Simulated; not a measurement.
# Br4Ti4Se4, r2SCAN: a self-consistent calculation at fixed positions

Program: an electronic-structure code (development build), plane waves with its own PAW datasets. The cell is a known structure type with other elements put in, then strained and with its atoms displaced. It was generated, and needn't be a real material.

## Input

Lengths are in Å, energies in eV and positions fractional. Keys for the starting density, mixing and convergence are left out.

```yaml
crystal:
  lattice:
    - [6.38014, -0.034205, 0.247889]
    - [-1.058019, 6.735835, 0.002541]
    - [0.251818, 0.043773, 6.826655]
  atoms:
    - { symbol: Br, position: [0.097439, 0.299441, 0.117014] }
    - { symbol: Br, position: [0.918102, 0.216858, 0.625877] }
    - { symbol: Br, position: [0.936126, 0.70283, 0.865568] }
    - { symbol: Br, position: [0.062873, 0.790545, 0.384231] }
    - { symbol: Ti, position: [0.308968, 0.210358, 0.466666] }
    - { symbol: Ti, position: [0.703001, 0.29978, 0.961023] }
    - { symbol: Ti, position: [0.689727, 0.796491, 0.530772] }
    - { symbol: Ti, position: [0.300693, 0.70218, 0.037028] }
    - { symbol: Se, position: [0.572507, 0.008544, 0.255051] }
    - { symbol: Se, position: [0.446597, 0.501289, 0.735543] }
    - { symbol: Se, position: [0.457667, 0.998661, 0.743467] }
    - { symbol: Se, position: [0.558239, 0.519899, 0.262891] }
kpoints:
  mp_grid: { grid: [3, 3, 3], shift: [0.5, 0.0, 0.5] }
magnetization:
  spin_polarized: false
scf:
  occupations: { method: gaussian, width: 0.0727 }
  lower_state_search: "off"
hamiltonian:
  pseudopotentials: { kind: paw }
  xc: r2scan
basis:
  ecutwfc: 500
```

## Result

- Free energy: -43113.2237 eV per cell, -3592.7686 eV per atom (its zero depends on the PAW datasets)
- Energy extrapolated to zero smearing: -43113.2007 eV per cell
- Valence electrons: 140
- k-points at the start of the run: 14
- Spin: not polarised

Electrons near each atom are the smooth valence density's integral over a sphere (radii in Å: Br 1.40, Ti 1.40, Se 1.40). The spheres may overlap, only waves up to 11 Å⁻¹ are summed, and the values aren't ionic charges.

| Atom | Electrons |
|---|---|
| Br 1 | 6.10 |
| Br 2 | 6.15 |
| Br 3 | 6.12 |
| Br 4 | 6.16 |
| Ti 5 | 10.52 |
| Ti 6 | 10.44 |
| Ti 7 | 10.70 |
| Ti 8 | 10.47 |
| Se 9 | 15.07 |
| Se 10 | 15.08 |
| Se 11 | 15.09 |
| Se 12 | 15.07 |

Long-wave Fourier components of the smooth valence density, as its integral over the cell times exp(-iG·r), in electrons:

| h k l | d, Å | Re | Im |
|---|---|---|---|
| 0 0 1 | 6.811 | -4.02 | 0.67 |
| 0 1 0 | 6.730 | -1.48 | 1.17 |
| 1 0 0 | 6.284 | -47.8 | 2.60 |
| 1 -1 0 | 5.013 | -0.21 | 3.32 |
| 0 1 1 | 4.819 | -11.6 | -0.78 |
| 1 0 1 | 4.806 | 8.83 | -1.38 |
| 0 1 -1 | 4.756 | -14.0 | -0.24 |
| 1 0 -1 | 4.452 | -1.13 | -0.79 |
| 1 1 0 | 4.263 | -0.84 | 1.82 |
| 1 -1 1 | 4.140 | -24.7 | -2.28 |
| 1 -1 -1 | 3.942 | -26.9 | 2.31 |
| 1 1 1 | 3.716 | 23.9 | -0.12 |
| 1 1 -1 | 3.519 | 22.7 | -0.90 |
| 0 0 2 | 3.406 | -18.0 | -0.03 |

This state isn't known to be the ground state.
